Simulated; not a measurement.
# Ni2O4Ag4, PBE +U: a self-consistent calculation at fixed positions

Program: an electronic-structure code (development build), plane waves with its own PAW datasets. The cell matches entry 1509682 of the Crystallography Open Database, at 1.003 times its volume per atom. It carries a charge of +1 e.

## Input

Lengths are in Å, energies in eV and positions fractional. Keys for the starting density, mixing and convergence are left out.

```yaml
crystal:
  lattice:
    - [5.05385059, 2.91781593, 0.0]
    - [2.52692529, -1.45890797, 0.0]
    - [1.68462354, 0.0, -8.03858339]
  atoms:
    - { symbol: Ni, position: [0.0, 0.0, 0.0], spin: -0.51 }
    - { symbol: Ni, position: [0.5, 0.0, 0.0], spin: -0.51 }
    - { symbol: O, position: [0.1947, 0.3894, 0.8733] }
    - { symbol: O, position: [0.6947, 0.3894, 0.8733] }
    - { symbol: O, position: [0.3053, 0.6106, 0.1267] }
    - { symbol: O, position: [0.8053, 0.6106, 0.1267] }
    - { symbol: Ag, position: [0.39555, 0.7911, 0.64113] }
    - { symbol: Ag, position: [0.89555, 0.7911, 0.64113] }
    - { symbol: Ag, position: [0.10445, 0.2089, 0.35887] }
    - { symbol: Ag, position: [0.60445, 0.2089, 0.35887] }
kpoints:
  mp_grid: { grid: [4, 7, 3], shift: [0.5, 0.5, 0.5] }
magnetization:
  spin_polarized: true
scf:
  occupations: { method: fermi_dirac }
  lower_state_search: "off"
hamiltonian:
  pseudopotentials: { kind: paw }
  xc: pbe
  hubbard:
    projectors: all-electron-ortho-atomic
    sites: [{ species: Ni, l: d, u: 7.39, j: 0.87 }]
total_charge: 1
basis:
  ecutwfc: 420
```

## Result

- Free energy: -44315.7388 eV per cell, -4431.5739 eV per atom (its zero depends on the PAW datasets)
- Valence electrons: 135
- Spin: collinear
- Total spin moment of the cell: about -1.8 μB

Electrons near each atom are the smooth valence density's integral over a sphere (radii in Å: Ni 1.38, O 0.95, Ag 1.40). The spheres may overlap, only waves up to 11 Å⁻¹ are summed, and the values aren't ionic charges. The spin moments are the program's own, from other spheres that don't overlap.

| Atom | Electrons | Spin moment, μB |
|---|---|---|
| Ni 1 | 18.20 | -1.41 |
| Ni 2 | 18.20 | -1.41 |
| O 3 | 5.58 | 0.27 |
| O 4 | 5.58 | 0.27 |
| O 5 | 5.58 | 0.27 |
| O 6 | 5.58 | 0.27 |
| Ag 7 | 17.93 | 0.03 |
| Ag 8 | 17.93 | 0.03 |
| Ag 9 | 17.93 | 0.03 |
| Ag 10 | 17.93 | 0.03 |

Long-wave Fourier components of the smooth valence density, as the integral over the cell of the density times exp(-iG·r), in electrons:

| h k l | d, Å | Re | Im |
|---|---|---|---|
| 0 0 1 | 8.039 | 5.37 | 0.00 |
| 0 0 2 | 4.019 | 17.8 | 0.00 |
| 0 0 3 | 2.679 | 54.1 | 0.00 |
| 2 1 1 | 2.513 | 22.9 | 0.00 |
| 2 0 0 | 2.513 | 23.8 | 0.00 |
| 0 1 0 | 2.513 | 23.8 | 0.00 |
| 2 1 0 | 2.473 | -10.3 | 0.00 |
| 2 0 1 | 2.473 | -16.0 | 0.00 |
| 0 1 1 | 2.473 | -16.0 | 0.00 |
| 2 1 2 | 2.330 | 35.7 | 0.00 |
| 2 0 -1 | 2.330 | 32.8 | 0.00 |
| 0 1 -1 | 2.330 | 32.8 | 0.00 |
| 2 1 -1 | 2.238 | 70.0 | 0.00 |
| 2 0 2 | 2.238 | 66.3 | 0.00 |

This state isn't known to be the ground state.
